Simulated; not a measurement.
# DyC2Ni, a composed functional: a self-consistent calculation at fixed positions

Program: an electronic-structure code (development build), plane waves with its own PAW datasets. The cell is a crystal's, with a point defect. It was generated, and needn't be a real material.

## Input

Lengths are in Å, energies in eV and positions fractional. Keys for the starting density, mixing and convergence are left out.

```yaml
crystal:
  lattice:
    - [-3.497874, 0.068819, -0.025403]
    - [0.065015, -2.358164, 3.04594]
    - [-0.021977, 2.372963, 3.056981]
  atoms:
    - { symbol: Dy, position: [0.991627, 0.006081, 0.998781] }
    - { symbol: C, position: [0.481491, 0.151482, 0.471235] }
    - { symbol: Ni, position: [0.510387, 0.468098, 0.144863] }
    - { symbol: C, position: [0.495806, 0.614827, 0.595462] }
kpoints:
  mp_grid: { grid: [5, 5, 5], shift: [0.0, 0.0, 0.5] }
magnetization:
  spin_polarized: false
scf:
  occupations: { method: cold, width: 0.1792 }
  lower_state_search: "off"
hamiltonian:
  pseudopotentials: { kind: paw }
  xc: { exchange: rpbe, correlation: pbe }
basis:
  ecutwfc: 420
```

## Result

- Free energy: -16957.3116 eV per cell, -4239.3279 eV per atom (its zero depends on the PAW datasets)
- Energy extrapolated to zero smearing: -16957.2829 eV per cell
- Valence electrons: 46
- k-points at the start of the run: 63
- Spin: not polarised

Electrons near each atom are the smooth valence density's integral over a sphere (radii in Å: Dy 1.40, C 1.06, Ni 1.38). The spheres may overlap, only waves up to 11 Å⁻¹ are summed, and the values aren't ionic charges.

| Atom | Electrons |
|---|---|
| Dy 1 | 18.08 |
| C 2 | 4.21 |
| Ni 3 | 19.07 |
| C 4 | 3.52 |

Long-wave Fourier components of the smooth valence density, as its integral over the cell times exp(-iG·r), in electrons:

| h k l | d, Å | Re | Im |
|---|---|---|---|
| 0 0 1 | 3.747 | 18.6 | -10.6 |
| 0 1 0 | 3.728 | -0.52 | -3.99 |
| 1 0 0 | 3.496 | -5.79 | 1.30 |
| 0 1 1 | 3.051 | 1.25 | 7.89 |
| 1 -1 0 | 2.601 | 23.9 | -2.75 |
| 1 0 1 | 2.584 | 7.58 | 10.6 |
| 1 0 -1 | 2.529 | 6.08 | -7.83 |
| 1 1 0 | 2.502 | 23.2 | 2.06 |
| 0 1 -1 | 2.364 | 6.12 | -9.82 |
| 1 -1 -1 | 2.315 | 20.1 | 7.58 |
| 1 1 1 | 2.282 | 19.1 | -7.35 |
| 1 -1 1 | 1.994 | 11.8 | -7.85 |
| 1 1 -1 | 1.925 | 12.8 | 8.04 |
| 0 0 2 | 1.874 | 6.58 | -9.86 |

This state isn't known to be the ground state.
